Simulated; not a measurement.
# O4Zr2, PBE: a self-consistent calculation at fixed positions

Program: an electronic-structure code (development build), plane waves with its own PAW datasets. The cell matches entry 1525705 of the Crystallography Open Database, at 1.000 times its volume per atom.

## Input

Lengths are in Å, energies in eV and positions fractional. Keys for the starting density, mixing and convergence are left out.

```yaml
crystal:
  lattice:
    - [3.5781, 0.0, 0.0]
    - [0.0, 3.5781, 0.0]
    - [0.0, 0.0, 5.1623]
  atoms:
    - { symbol: O, position: [0.0, 0.5, 0.0484] }
    - { symbol: O, position: [0.0, 0.5, 0.5484] }
    - { symbol: O, position: [0.5, 0.0, 0.4516] }
    - { symbol: O, position: [0.5, 0.0, 0.9516] }
    - { symbol: Zr, position: [0.0, 0.0, 0.0] }
    - { symbol: Zr, position: [0.5, 0.5, 0.5] }
kpoints:
  mp_grid: { grid: [5, 5, 4], shift: [0.5, 0.5, 0.0] }
magnetization:
  spin_polarized: false
scf:
  occupations: { method: methfessel_paxton, width: 0.0301 }
  lower_state_search: "off"
hamiltonian:
  pseudopotentials: { kind: paw }
  xc: pbe
basis:
  ecutwfc: 420
```

## Result

- Free energy: -10637.8856 eV per cell, -1772.9809 eV per atom (its zero depends on the PAW datasets)
- Energy extrapolated to zero smearing: -10637.8856 eV per cell
- Valence electrons: 48
- k-points at the start of the run: 18
- Spin: not polarised

Electrons near each atom are the smooth valence density's integral over a sphere (radii in Å: O 0.95, Zr 1.40). The spheres may overlap, only waves up to 11 Å⁻¹ are summed, and the values aren't ionic charges.

| Atom | Electrons |
|---|---|
| O 1 | 6.03 |
| O 2 | 6.03 |
| O 3 | 6.03 |
| O 4 | 6.03 |
| Zr 5 | 12.04 |
| Zr 6 | 12.04 |

Long-wave Fourier components of the smooth valence density, as its integral over the cell times exp(-iG·r), in electrons:

| h k l | d, Å | Re | Im |
|---|---|---|---|
| 0 1 1 | 2.941 | 11.6 | 0.00 |
| 0 1 -1 | 2.941 | 11.6 | 0.00 |
| 1 0 1 | 2.941 | 11.6 | 0.00 |
| 1 0 -1 | 2.941 | 11.6 | 0.00 |
| 0 0 2 | 2.581 | 23.9 | 0.00 |
| 1 1 0 | 2.530 | -6.65 | 0.00 |
| 1 -1 0 | 2.530 | -6.65 | 0.00 |
| 0 1 2 | 2.093 | 0.00 | 7.57 |
| 0 1 -2 | 2.093 | 0.00 | -7.57 |
| 1 0 2 | 2.093 | 0.00 | -7.57 |
| 1 0 -2 | 2.093 | 0.00 | 7.57 |
| 1 1 2 | 1.807 | -3.49 | 0.00 |
| 1 1 -2 | 1.807 | -3.49 | 0.00 |
| 1 -1 2 | 1.807 | -3.49 | 0.00 |

This state isn't known to be the ground state.
